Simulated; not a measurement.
# AlH3, a composed functional: a self-consistent calculation at fixed positions

Program: an electronic-structure code (development build), plane waves with its own PAW datasets. The system is an isolated atom, molecule or cluster in a periodic box.

## Input

Lengths are in Å, energies in eV and positions fractional. Keys for the starting density, mixing and convergence are left out.

```yaml
crystal:
  lattice:
    - [10.738948, 0.0, 0.0]
    - [0.0, 12.456681, 0.0]
    - [0.0, 0.0, 12.795741]
  atoms:
    - { symbol: Al, position: [0.506889983, 0.531683266, 0.499741936] }
    - { symbol: H, position: [0.517505568, 0.409921042, 0.507504537] }
    - { symbol: H, position: [0.524510611, 0.590078958, 0.600941] }
    - { symbol: H, position: [0.475489389, 0.589173108, 0.399059] }
kpoints:
  mp_grid: { grid: [1, 1, 1], shift: [0.0, 0.0, 0.0] }
magnetization:
  spin_polarized: false
scf:
  occupations: { method: fermi_dirac }
  lower_state_search: "off"
hamiltonian:
  pseudopotentials: { kind: paw }
  xc:
    exchange: { pbe: { weight: 1.0, kappa: 1.177, mu: 0.2506 } }
    correlation: pbesol
basis:
  ecutwfc: 420
```

## Result

- Free energy: -593.8731 eV per cell, -148.4683 eV per atom (its zero depends on the PAW datasets)
- Energy extrapolated to zero smearing: -593.8731 eV per cell
- Valence electrons: 6
- k-points at the start of the run: 1
- Spin: not polarised

Electrons near each atom are the smooth valence density's integral over a sphere (radii in Å: Al 1.40, H 0.66). The spheres may overlap, only waves up to 11 Å⁻¹ are summed, and the values aren't ionic charges.

| Atom | Electrons |
|---|---|
| Al 1 | 2.50 |
| H 2 | 0.72 |
| H 3 | 0.74 |
| H 4 | 0.73 |

Long-wave Fourier components of the smooth valence density, as its integral over the cell times exp(-iG·r), in electrons:

| h k l | d, Å | Re | Im |
|---|---|---|---|
| 0 0 1 | 12.796 | -5.24 | 0.06 |
| 0 1 0 | 12.457 | -5.09 | 1.04 |
| 1 0 0 | 10.739 | -5.62 | 0.22 |
| 0 1 1 | 8.926 | 4.46 | -0.80 |
| 0 1 -1 | 8.926 | 4.43 | -0.71 |
| 1 0 1 | 8.226 | 4.66 | -0.26 |
| 1 0 -1 | 8.226 | 5.14 | -0.15 |
| 1 1 0 | 8.134 | 4.82 | -1.16 |
| 1 -1 0 | 8.134 | 4.71 | 0.79 |
| 1 1 1 | 6.864 | -4.04 | 0.81 |
| 1 1 -1 | 6.864 | -4.40 | 0.94 |
| 1 -1 1 | 6.864 | -3.89 | -0.37 |
| 1 -1 -1 | 6.864 | -4.33 | -0.68 |
| 0 0 2 | 6.398 | 3.37 | -0.11 |

This state isn't known to be the ground state.
